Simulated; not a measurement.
# Ti2Se4, PBE0: a self-consistent calculation at fixed positions

Program: an electronic-structure code (development build), plane waves with its own PAW datasets. The cell is a known structure type with other elements put in, at an estimated volume. It was generated, and needn't be a real material.

## Input

Lengths are in Å, energies in eV and positions fractional. Keys for the starting density, mixing and convergence are left out.

```yaml
crystal:
  lattice:
    - [3.41837747, 0.0, 0.0]
    - [-1.70918874, 2.96040474, 0.0]
    - [0.0, 0.0, 12.66693233]
  atoms:
    - { symbol: Ti, position: [0.0, 0.0, 0.25], spin: 1.0 }
    - { symbol: Ti, position: [0.0, 0.0, 0.75], spin: 1.0 }
    - { symbol: Se, position: [0.3333, 0.6667, 0.118] }
    - { symbol: Se, position: [0.6666, 0.3333, 0.618] }
    - { symbol: Se, position: [0.3333, 0.6667, 0.382] }
    - { symbol: Se, position: [0.6667, 0.3334, 0.882] }
kpoints:
  mp_grid: { grid: [4, 4, 1], shift: [0, 0, 0] }
magnetization:
  spin_polarized: true
scf:
  occupations: { method: fermi_dirac, width: 0.0214 }
hamiltonian:
  pseudopotentials: { kind: paw }
  xc: pbe0
basis:
  ecutwfc: 420
```

## Result

The hybrid ran on the mesh above. Its free energy and density were then corrected to a 6×6×2 mesh, by adding the change that a PBE run showed between the two meshes.

- Free energy: -26886.8879 eV per cell, -4481.1480 eV per atom (its zero depends on the PAW datasets)
- Valence electrons: 88
- k-points at the start of the run: 7
- Spin: collinear, with every site's spin moment under 0.01 μB

Electrons near each atom are the smooth valence density's integral over a sphere (radii in Å: Ti 1.40, Se 1.40). The spheres may overlap, only waves up to 11 Å⁻¹ are summed, and the values aren't ionic charges.

| Atom | Electrons |
|---|---|
| Ti 1 | 10.91 |
| Ti 2 | 10.91 |
| Se 3 | 15.06 |
| Se 4 | 15.06 |
| Se 5 | 15.06 |
| Se 6 | 15.06 |

Long-wave Fourier components of the smooth valence density, as its integral over the cell times exp(-iG·r), in electrons:

| h k l | d, Å | Re | Im |
|---|---|---|---|
| 0 0 2 | 6.333 | -15.7 | 0.00 |
| 0 0 4 | 3.167 | -29.5 | 0.00 |
| 0 1 0 | 2.960 | -7.33 | 0.00 |
| 1 0 0 | 2.960 | -7.33 | 0.00 |
| 1 -1 0 | 2.960 | -7.33 | -0.01 |
| 0 1 1 | 2.883 | 25.0 | 0.00 |
| 0 1 -1 | 2.883 | -25.0 | 0.01 |
| 1 0 1 | 2.883 | -25.0 | 0.00 |
| 1 0 -1 | 2.883 | 25.0 | 0.01 |
| 1 -1 1 | 2.883 | 25.0 | 0.01 |
| 1 -1 -1 | 2.883 | -25.0 | -0.01 |
| 0 1 2 | 2.682 | -14.8 | -0.01 |
| 0 1 -2 | 2.682 | -14.8 | 0.01 |
| 1 0 2 | 2.682 | -14.8 | 0.01 |

This state isn't known to be the ground state.
